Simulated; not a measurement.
# Li2ScCu, HSE06: a self-consistent calculation at fixed positions

Program: an electronic-structure code (development build), plane waves with its own PAW datasets. The cell is a known structure type with other elements put in, then strained and with its atoms displaced. It was generated, and needn't be a real material.

## Input

Lengths are in Å, energies in eV and positions fractional. Keys for the starting density, mixing and convergence are left out.

```yaml
crystal:
  lattice:
    - [0.045786, 2.999149, 2.935767]
    - [2.995516, -0.003211, 2.984764]
    - [2.97192, 3.02455, 0.020385]
  atoms:
    - { symbol: Li, position: [0.511889, 0.496417, 0.499732], spin: 0.0 }
    - { symbol: Sc, position: [0.991797, 0.020544, 0.005069], spin: 0.0 }
    - { symbol: Cu, position: [0.750605, 0.777368, 0.737914], spin: 1.0 }
    - { symbol: Li, position: [0.236277, 0.25041, 0.283933], spin: 0.0 }
kpoints:
  mp_grid: { grid: [5, 5, 5], shift: [0, 0, 0] }
magnetization:
  spin_polarized: true
scf:
  occupations: { method: fermi_dirac, width: 0.0363 }
hamiltonian:
  pseudopotentials: { kind: paw }
  xc: hse06
basis:
  ecutwfc: 420
```

## Result

- Free energy: -9168.4873 eV per cell, -2292.1218 eV per atom (its zero depends on the PAW datasets)
- Energy extrapolated to zero smearing: -9168.4833 eV per cell
- Valence electrons: 36
- k-points at the start of the run: 63
- Spin: collinear
- Total spin moment of the cell: about 1.0 μB

Electrons near each atom are the smooth valence density's integral over a sphere (radii in Å: Li 1.40, Sc 1.40, Cu 1.40). The spheres may overlap, only waves up to 11 Å⁻¹ are summed, and the values aren't ionic charges. The spin moments are the program's own, from other spheres that don't overlap.

| Atom | Electrons | Spin moment, μB |
|---|---|---|
| Li 1 | 3.25 | 0.07 |
| Sc 2 | 9.73 | 0.24 |
| Cu 3 | 18.85 | 0.06 |
| Li 4 | 3.13 | 0.08 |

Long-wave Fourier components of the smooth valence density, as its integral over the cell times exp(-iG·r), in electrons:

| h k l | d, Å | Re | Im |
|---|---|---|---|
| 0 1 0 | 3.464 | 7.52 | 12.3 |
| 1 1 1 | 3.459 | 3.59 | -14.1 |
| 0 0 1 | 3.426 | 3.23 | 13.2 |
| 1 0 0 | 3.388 | 5.05 | 13.9 |
| 1 0 1 | 3.013 | -8.26 | -0.85 |
| 0 1 1 | 2.960 | -8.26 | 0.84 |
| 1 1 0 | 2.949 | -8.07 | 1.81 |
| 1 1 2 | 2.120 | 19.1 | -1.48 |
| 0 1 -1 | 2.118 | 18.8 | -2.99 |
| 1 2 1 | 2.114 | 18.7 | -4.45 |
| 1 -1 0 | 2.104 | 18.9 | 2.75 |
| 2 1 1 | 2.098 | 19.1 | -1.72 |
| 1 0 -1 | 2.065 | 18.8 | -0.24 |
| 1 -1 1 | 1.816 | -0.58 | 9.38 |

This state isn't known to be the ground state.
